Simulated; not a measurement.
# NBa2H, PBE: a self-consistent calculation at fixed positions

Program: an electronic-structure code (development build), plane waves with its own PAW datasets. The cell is strained, with displaced atoms. It was generated, and needn't be a real material.

## Input

Lengths are in Å, energies in eV and positions fractional. Keys for the starting density, mixing and convergence are left out.

```yaml
crystal:
  lattice:
    - [4.048446, 0.043605, -0.035476]
    - [-1.98646, 3.442115, 0.060007]
    - [-0.085368, -2.226461, 6.634768]
  atoms:
    - { symbol: "N", position: [0.48921, 0.057954, 0.512462] }
    - { symbol: Ba, position: [0.189347, 0.44169, 0.785032] }
    - { symbol: Ba, position: [0.745398, 0.547719, 0.328034] }
    - { symbol: H, position: [0.029785, 0.999267, 0.978403] }
kpoints:
  mp_grid: { grid: [5, 6, 3], shift: [0.0, 0.5, 0.5] }
magnetization:
  spin_polarized: false
scf:
  occupations: { method: fermi_dirac }
  lower_state_search: "off"
hamiltonian:
  pseudopotentials: { kind: paw }
  xc: pbe
basis:
  ecutwfc: 420
```

## Result

- Free energy: -12300.5570 eV per cell, -3075.1392 eV per atom (its zero depends on the PAW datasets)
- Energy extrapolated to zero smearing: -12300.5560 eV per cell
- Valence electrons: 26
- k-points at the start of the run: 45
- Spin: not polarised

Electrons near each atom are the smooth valence density's integral over a sphere (radii in Å: N 1.02, Ba 1.40, H 0.66). The spheres may overlap, only waves up to 11 Å⁻¹ are summed, and the values aren't ionic charges.

| Atom | Electrons |
|---|---|
| N 1 | 4.66 |
| Ba 2 | 7.42 |
| Ba 3 | 7.49 |
| H 4 | 0.65 |

Long-wave Fourier components of the smooth valence density, as its integral over the cell times exp(-iG·r), in electrons:

| h k l | d, Å | Re | Im |
|---|---|---|---|
| 0 0 1 | 6.661 | -5.91 | 1.23 |
| 1 0 0 | 3.473 | -1.59 | -0.12 |
| 1 -1 0 | 3.427 | -1.36 | -1.65 |
| 0 1 -1 | 3.397 | -4.45 | 0.41 |
| 0 0 2 | 3.330 | -1.39 | 4.81 |
| 1 0 -1 | 3.330 | -2.30 | -4.08 |
| 0 1 0 | 3.297 | -3.18 | -1.60 |
| 1 -1 1 | 3.243 | -3.32 | 2.66 |
| 1 -1 -1 | 2.883 | 9.16 | 4.54 |
| 1 0 1 | 2.878 | 10.3 | -1.01 |
| 0 1 -2 | 2.813 | 8.55 | 3.18 |
| 0 1 1 | 2.650 | 0.18 | 0.67 |
| 1 0 -2 | 2.649 | -2.07 | -0.69 |
| 1 -1 2 | 2.581 | -1.72 | -0.97 |

This state isn't known to be the ground state.
